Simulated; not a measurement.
# N, PBE: a self-consistent calculation at fixed positions

Program: an electronic-structure code (development build), plane waves with its own PAW datasets. The system is an isolated atom, molecule or cluster in a periodic box.

## Input

Lengths are in Å, energies in eV and positions fractional. Keys for the starting density, mixing and convergence are left out.

```yaml
crystal:
  lattice:
    - [7.589087, 0.0, 0.0]
    - [0.0, 7.589087, 0.0]
    - [0.0, 0.0, 7.589087]
  atoms:
    - { symbol: "N", position: [0.5, 0.5, 0.5], spin: 3.0 }
kpoints:
  mp_grid: { grid: [1, 1, 1], shift: [0.0, 0.0, 0.0] }
magnetization:
  spin_polarized: true
scf:
  occupations: { method: gaussian, width: 0.0131 }
hamiltonian:
  pseudopotentials: { kind: paw }
  xc: pbe
basis:
  ecutwfc: 420
```

## Result

- Free energy: -378.7275 eV per cell, -378.7275 eV per atom (its zero depends on the PAW datasets)
- Energy extrapolated to zero smearing: -378.7275 eV per cell
- Valence electrons: 5
- k-points at the start of the run: 1
- Spin: collinear
- Total spin moment of the cell: about 3.0 μB

Electrons near each atom are the smooth valence density's integral over a sphere (radii in Å: N 1.02). The spheres may overlap, only waves up to 11 Å⁻¹ are summed, and the values aren't ionic charges. The spin moments are the program's own, from other spheres that don't overlap.

| Atom | Electrons | Spin moment, μB |
|---|---|---|
| N 1 | 4.03 | 3.00 |

Long-wave Fourier components of the smooth valence density, as its integral over the cell times exp(-iG·r), in electrons:

| h k l | d, Å | Re | Im |
|---|---|---|---|
| 0 0 1 | 7.589 | -4.63 | 0.00 |
| 0 1 0 | 7.589 | -4.63 | 0.00 |
| 1 0 0 | 7.589 | -4.63 | 0.00 |
| 0 1 1 | 5.366 | 4.29 | 0.00 |
| 0 1 -1 | 5.366 | 4.29 | 0.00 |
| 1 0 1 | 5.366 | 4.29 | 0.00 |
| 1 0 -1 | 5.366 | 4.29 | 0.00 |
| 1 1 0 | 5.366 | 4.29 | 0.00 |
| 1 -1 0 | 5.366 | 4.29 | 0.00 |
| 1 1 1 | 4.382 | -3.99 | 0.00 |
| 1 1 -1 | 4.382 | -3.99 | 0.00 |
| 1 -1 1 | 4.382 | -3.99 | 0.00 |
| 1 -1 -1 | 4.382 | -3.99 | 0.00 |
| 0 0 2 | 3.795 | 3.71 | 0.00 |

This state isn't known to be the ground state.
